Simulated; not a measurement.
# Cl6Ga, PBE: a self-consistent calculation at fixed positions

Program: an electronic-structure code (development build), plane waves with its own PAW datasets. The cell is a crystal's, with a point defect. It was generated, and needn't be a real material.

## Input

Lengths are in Å, energies in eV and positions fractional. Keys for the starting density, mixing and convergence are left out.

```yaml
crystal:
  lattice:
    - [0.012302, 6.621429, -0.005879]
    - [5.783121, -3.299994, 0.01152]
    - [-1.805556, 3.312286, -5.546663]
  atoms:
    - { symbol: Cl, position: [0.731754, 0.004007, 0.000943] }
    - { symbol: Cl, position: [0.267003, 0.998875, 0.994512] }
    - { symbol: Cl, position: [0.297342, 0.175255, 0.553246] }
    - { symbol: Cl, position: [0.688643, 0.825662, 0.437403] }
    - { symbol: Cl, position: [0.17881, 0.540324, 0.18141] }
    - { symbol: Cl, position: [0.825192, 0.428585, 0.794205] }
    - { symbol: Ga, position: [0.356161, 0.915698, 0.228905] }
kpoints:
  mp_grid: { grid: [4, 3, 3], shift: [0.0, 0.0, 0.5] }
magnetization:
  spin_polarized: false
scf:
  occupations: { method: cold, width: 0.038 }
hamiltonian:
  pseudopotentials: { kind: paw }
  xc: pbe
total_charge: 2
basis:
  ecutwfc: 420
```

## Result

- Free energy: -10259.2205 eV per cell, -1465.6029 eV per atom (its zero depends on the PAW datasets)
- Energy extrapolated to zero smearing: -10259.2202 eV per cell
- Valence electrons: 53
- k-points at the start of the run: 19
- Spin: not polarised

Electrons near each atom are the smooth valence density's integral over a sphere (radii in Å: Cl 1.28, Ga 1.40). The spheres may overlap, only waves up to 11 Å⁻¹ are summed, and the values aren't ionic charges.

| Atom | Electrons |
|---|---|
| Cl 1 | 5.96 |
| Cl 2 | 5.85 |
| Cl 3 | 6.09 |
| Cl 4 | 5.64 |
| Cl 5 | 6.00 |
| Cl 6 | 5.60 |
| Ga 7 | 12.73 |

Long-wave Fourier components of the smooth valence density, as its integral over the cell times exp(-iG·r), in electrons:

| h k l | d, Å | Re | Im |
|---|---|---|---|
| 0 0 1 | 5.541 | 5.98 | -11.0 |
| 0 1 0 | 5.500 | 15.3 | 4.49 |
| 1 0 0 | 5.421 | -6.95 | -9.10 |
| 1 -1 1 | 5.411 | -6.49 | 9.40 |
| 1 0 1 | 4.758 | -10.6 | 5.53 |
| 1 -1 0 | 4.741 | -11.7 | -2.82 |
| 0 1 -1 | 4.706 | -8.09 | 9.79 |
| 0 1 1 | 3.408 | 12.7 | -7.28 |
| 1 -1 2 | 3.353 | 14.8 | 5.91 |
| 1 0 -1 | 3.351 | 13.0 | -7.34 |
| 1 1 0 | 3.339 | -10.4 | -9.62 |
| 1 -2 1 | 3.329 | -8.70 | 8.79 |
| 2 -1 1 | 3.311 | 16.9 | -1.19 |
| 1 0 2 | 2.893 | -8.33 | 6.70 |

This state isn't known to be the ground state.
